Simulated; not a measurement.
# FeAlCl5, r2SCANh: a self-consistent calculation at fixed positions

Program: an electronic-structure code (development build), plane waves with its own PAW datasets. The cell is a known structure type with other elements put in, at an estimated volume. It was generated, and needn't be a real material.

## Input

Lengths are in Å, energies in eV and positions fractional. Keys for the starting density, mixing and convergence are left out.

```yaml
crystal:
  lattice:
    - [0.0, 0.0, 4.515578]
    - [4.71493, -3.936883, 2.257789]
    - [4.71493, 3.936883, -2.257789]
  atoms:
    - { symbol: Fe, position: [0.0, 0.0, 0.0] }
    - { symbol: Al, position: [0.0, 0.5, 0.5] }
    - { symbol: Cl, position: [0.0, 0.742, 0.742] }
    - { symbol: Cl, position: [0.0, 0.258, 0.258] }
    - { symbol: Cl, position: [0.5, 0.5, 0.5] }
    - { symbol: Cl, position: [0.709, 0.791, 0.209] }
    - { symbol: Cl, position: [0.291, 0.209, 0.791] }
kpoints:
  mp_grid: { grid: [3, 2, 2], shift: [0, 0, 0] }
magnetization:
  spin_polarized: false
scf:
  occupations: { method: methfessel_paxton, width: 0.2961 }
hamiltonian:
  pseudopotentials: { kind: paw }
  xc: r2scanh
basis:
  ecutwfc: 500
```

## Result

The hybrid ran on the mesh above. Its free energy and density were then corrected to a 5×3×3 mesh, by adding the change that an r2SCAN run showed between the two meshes.

- Free energy: -10448.7018 eV per cell, -1492.6717 eV per atom (its zero depends on the PAW datasets)
- Valence electrons: 54
- k-points at the start of the run: 6
- Spin: not polarised

Electrons near each atom are the smooth valence density's integral over a sphere (radii in Å: Fe 1.40, Al 1.40, Cl 1.28). The spheres may overlap, only waves up to 11 Å⁻¹ are summed, and the values aren't ionic charges.

| Atom | Electrons |
|---|---|
| Fe 1 | 14.77 |
| Al 2 | 2.51 |
| Cl 3 | 6.30 |
| Cl 4 | 6.30 |
| Cl 5 | 6.38 |
| Cl 6 | 6.24 |
| Cl 7 | 6.24 |

Long-wave Fourier components of the smooth valence density, as its integral over the cell times exp(-iG·r), in electrons:

| h k l | d, Å | Re | Im |
|---|---|---|---|
| 0 0 1 | 6.044 | 8.98 | 0.00 |
| 0 1 0 | 6.044 | 8.98 | 0.00 |
| 0 1 1 | 4.715 | 19.7 | 0.00 |
| 1 0 -1 | 4.073 | 6.59 | 0.00 |
| 1 1 0 | 4.073 | 6.59 | 0.00 |
| 0 1 -1 | 3.937 | 19.5 | 0.00 |
| 1 0 0 | 3.917 | 15.8 | 0.00 |
| 1 1 -1 | 3.917 | 15.8 | 0.00 |
| 0 0 2 | 3.022 | 2.01 | 0.00 |
| 0 2 0 | 3.022 | 2.01 | 0.00 |
| 1 0 -2 | 3.013 | -0.67 | 0.00 |
| 1 2 0 | 3.013 | -0.67 | 0.00 |
| 1 1 1 | 3.013 | -0.67 | 0.00 |
| 1 -1 -1 | 3.013 | -0.67 | 0.00 |

This state isn't known to be the ground state.
